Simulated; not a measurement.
# TeNa2Br6, PBE0: a self-consistent calculation at fixed positions

Program: an electronic-structure code (development build), plane waves with its own PAW datasets. The cell is a known structure type with other elements put in, at an estimated volume. It was generated, and needn't be a real material.

## Input

Lengths are in Å, energies in eV and positions fractional. Keys for the starting density, mixing and convergence are left out.

```yaml
crystal:
  lattice:
    - [0.0, 7.129726, 0.0]
    - [7.129726, 0.0, 0.0]
    - [3.564863, 3.564863, -5.041522]
  atoms:
    - { symbol: Te, position: [0.0, 0.0, 0.0] }
    - { symbol: Na, position: [0.25, 0.75, 0.5] }
    - { symbol: Na, position: [0.75, 0.25, 0.5] }
    - { symbol: Br, position: [0.25, 0.25, 0.5] }
    - { symbol: Br, position: [0.75, 0.75, 0.5] }
    - { symbol: Br, position: [0.251, 0.251, 0.0] }
    - { symbol: Br, position: [0.251, 0.749, 0.0] }
    - { symbol: Br, position: [0.749, 0.749, 0.0] }
    - { symbol: Br, position: [0.749, 0.251, 0.0] }
kpoints:
  mp_grid: { grid: [2, 2, 2], shift: [0, 0, 0] }
magnetization:
  spin_polarized: false
scf:
  occupations: { method: fermi_dirac, width: 0.0106 }
hamiltonian:
  pseudopotentials: { kind: paw }
  xc: pbe0
basis:
  ecutwfc: 420
```

## Result

The hybrid ran on the mesh above. Its free energy and density were then corrected to a 3×3×4 mesh, by adding the change that a PBE run showed between the two meshes.

- Free energy: -26672.8145 eV per cell, -2963.6461 eV per atom (its zero depends on the PAW datasets)
- Valence electrons: 76
- k-points at the start of the run: 4
- Spin: not polarised

Electrons near each atom are the smooth valence density's integral over a sphere (radii in Å: Te 1.40, Na 1.40, Br 1.40). The spheres may overlap, only waves up to 11 Å⁻¹ are summed, and the values aren't ionic charges.

| Atom | Electrons |
|---|---|
| Te 1 | 14.18 |
| Na 2 | 8.05 |
| Na 3 | 8.05 |
| Br 4 | 6.17 |
| Br 5 | 6.17 |
| Br 6 | 6.17 |
| Br 7 | 6.17 |
| Br 8 | 6.17 |
| Br 9 | 6.17 |

Long-wave Fourier components of the smooth valence density, as its integral over the cell times exp(-iG·r), in electrons:

| h k l | d, Å | Re | Im |
|---|---|---|---|
| 0 1 0 | 5.821 | 13.2 | 0.00 |
| 0 1 1 | 5.821 | 13.2 | 0.00 |
| 1 0 0 | 5.821 | 13.2 | 0.00 |
| 1 0 1 | 5.821 | 13.2 | 0.00 |
| 0 0 1 | 5.042 | 7.57 | 0.00 |
| 1 1 1 | 5.042 | 7.57 | 0.00 |
| 1 -1 0 | 5.042 | 7.57 | 0.00 |
| 1 1 0 | 3.565 | 16.8 | 0.00 |
| 1 -1 1 | 3.565 | 16.8 | 0.00 |
| 1 -1 -1 | 3.565 | 16.8 | 0.00 |
| 1 1 2 | 3.565 | 16.8 | 0.00 |
| 0 2 1 | 3.565 | 16.8 | 0.00 |
| 2 0 1 | 3.565 | 16.8 | 0.00 |
| 0 1 2 | 3.040 | 9.26 | 0.00 |

This state isn't known to be the ground state.
